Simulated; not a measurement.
# Zn5Tm, a composed functional: a self-consistent calculation at fixed positions

Program: an electronic-structure code (development build), plane waves with its own PAW datasets. The cell is a known structure type with other elements put in, then strained and with its atoms displaced. It was generated, and needn't be a real material.

## Input

Lengths are in Å, energies in eV and positions fractional. Keys for the starting density, mixing and convergence are left out.

```yaml
crystal:
  lattice:
    - [5.084341, -0.012727, -0.016318]
    - [-2.553193, 4.417566, -0.001247]
    - [-0.013629, -0.009072, 4.281131]
  atoms:
    - { symbol: Zn, position: [0.358891, 0.74368, 0.968611] }
    - { symbol: Zn, position: [0.750618, 0.354022, 0.009126] }
    - { symbol: Tm, position: [0.01186, 0.014876, 0.07021] }
    - { symbol: Zn, position: [0.470957, 0.001784, 0.535218] }
    - { symbol: Zn, position: [0.491607, 0.514933, 0.513737] }
    - { symbol: Zn, position: [0.961351, 0.370064, 0.503641] }
kpoints:
  mp_grid: { grid: [4, 4, 4], shift: [0.0, 0.0, 0.5] }
magnetization:
  spin_polarized: false
scf:
  occupations: { method: gaussian, width: 0.0713 }
  lower_state_search: standard
hamiltonian:
  pseudopotentials: { kind: paw }
  xc: { exchange: r2scan, correlation: pbe }
basis:
  ecutwfc: 500
```

## Result

- Free energy: -29544.9443 eV per cell, -4924.1574 eV per atom (its zero depends on the PAW datasets)
- Energy extrapolated to zero smearing: -29544.9214 eV per cell
- Valence electrons: 83
- k-points at the start of the run: 32
- Spin: not polarised

Electrons near each atom are the smooth valence density's integral over a sphere (radii in Å: Zn 1.40, Tm 1.40). The spheres may overlap, only waves up to 11 Å⁻¹ are summed, and the values aren't ionic charges.

| Atom | Electrons |
|---|---|
| Zn 1 | 11.61 |
| Zn 2 | 11.57 |
| Tm 3 | 21.01 |
| Zn 4 | 11.75 |
| Zn 5 | 11.45 |
| Zn 6 | 11.71 |

Long-wave Fourier components of the smooth valence density, as its integral over the cell times exp(-iG·r), in electrons:

| h k l | d, Å | Re | Im |
|---|---|---|---|
| 1 -1 0 | 4.415 | -4.97 | 5.94 |
| 0 1 0 | 4.411 | 5.46 | -6.20 |
| 1 0 0 | 4.396 | 2.36 | 0.90 |
| 0 0 1 | 4.281 | 6.96 | -3.32 |
| 0 1 -1 | 3.079 | 17.5 | 11.4 |
| 1 0 -1 | 3.079 | 15.9 | 11.2 |
| 1 -1 -1 | 3.079 | 9.36 | 5.34 |
| 1 -1 1 | 3.068 | 7.13 | -12.6 |
| 0 1 1 | 3.066 | 12.2 | 0.32 |
| 1 0 1 | 3.055 | 19.1 | -9.35 |
| 1 -2 0 | 2.551 | 13.1 | -5.78 |
| 2 -1 0 | 2.542 | 18.6 | -1.90 |
| 1 1 0 | 2.540 | 22.5 | -20.0 |
| 2 -2 0 | 2.207 | 31.3 | -1.37 |

This state isn't known to be the ground state.
